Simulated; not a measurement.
# Cu2Sn2Br8, r2SCAN: a self-consistent calculation at fixed positions

Program: an electronic-structure code (development build), plane waves with its own PAW datasets. The cell is a known structure type with other elements put in, then strained and with its atoms displaced. It was generated, and needn't be a real material.

## Input

Lengths are in Å, energies in eV and positions fractional. Keys for the starting density, mixing and convergence are left out.

```yaml
crystal:
  lattice:
    - [5.875384, -0.006831, 0.008513]
    - [-0.006831, 5.864819, -0.002744]
    - [0.016045, -0.005172, 11.060584]
  atoms:
    - { symbol: Cu, position: [0.000746, 0.028354, 0.495282] }
    - { symbol: Cu, position: [0.028796, 0.989993, 0.9966] }
    - { symbol: Sn, position: [0.015263, 0.497137, 0.232338] }
    - { symbol: Sn, position: [0.469835, 0.012816, 0.752082] }
    - { symbol: Br, position: [0.22466, 0.26004, 0.373479] }
    - { symbol: Br, position: [0.255009, 0.752521, 0.612515] }
    - { symbol: Br, position: [0.757594, 0.732195, 0.374468] }
    - { symbol: Br, position: [0.725249, 0.205446, 0.62322] }
    - { symbol: Br, position: [0.236988, 0.725662, 0.116154] }
    - { symbol: Br, position: [0.259037, 0.247546, 0.878413] }
    - { symbol: Br, position: [0.765165, 0.263574, 0.115542] }
    - { symbol: Br, position: [0.740076, 0.766301, 0.876697] }
kpoints:
  mp_grid: { grid: [3, 3, 2], shift: [0.5, 0.0, 0.5] }
magnetization:
  spin_polarized: false
scf:
  occupations: { method: fermi_dirac, width: 0.0104 }
  lower_state_search: "off"
hamiltonian:
  pseudopotentials: { kind: paw }
  xc: r2scan
basis:
  ecutwfc: 500
```

## Result

- Free energy: -47685.7036 eV per cell, -3973.8086 eV per atom (its zero depends on the PAW datasets)
- Energy extrapolated to zero smearing: -47685.7010 eV per cell
- Valence electrons: 122
- k-points at the start of the run: 9
- Spin: not polarised

Electrons near each atom are the smooth valence density's integral over a sphere (radii in Å: Cu 1.40, Sn 1.40, Br 1.40). The spheres may overlap, only waves up to 11 Å⁻¹ are summed, and the values aren't ionic charges.

| Atom | Electrons |
|---|---|
| Cu 1 | 18.46 |
| Cu 2 | 18.43 |
| Sn 3 | 12.56 |
| Sn 4 | 12.52 |
| Br 5 | 6.22 |
| Br 6 | 6.15 |
| Br 7 | 6.11 |
| Br 8 | 6.25 |
| Br 9 | 6.31 |
| Br 10 | 6.27 |
| Br 11 | 6.20 |
| Br 12 | 6.14 |

Long-wave Fourier components of the smooth valence density, as its integral over the cell times exp(-iG·r), in electrons:

| h k l | d, Å | Re | Im |
|---|---|---|---|
| 0 0 1 | 11.060 | 1.90 | -0.13 |
| 1 0 0 | 5.875 | 35.3 | -6.41 |
| 0 1 0 | 5.865 | 34.6 | -2.88 |
| 0 0 2 | 5.530 | 14.5 | -0.21 |
| 1 0 1 | 5.195 | 1.89 | -27.5 |
| 0 1 -1 | 5.184 | -2.31 | -21.4 |
| 1 0 -1 | 5.183 | 0.11 | 21.6 |
| 0 1 1 | 5.179 | -1.21 | 28.5 |
| 1 -1 0 | 4.156 | 12.0 | -1.03 |
| 1 1 0 | 4.146 | 11.6 | -3.73 |
| 1 0 2 | 4.033 | 31.9 | -1.17 |
| 0 1 -2 | 4.025 | 31.4 | -3.99 |
| 0 1 2 | 4.022 | 31.8 | 3.18 |
| 1 0 -2 | 4.021 | 32.2 | -0.43 |

This state isn't known to be the ground state.
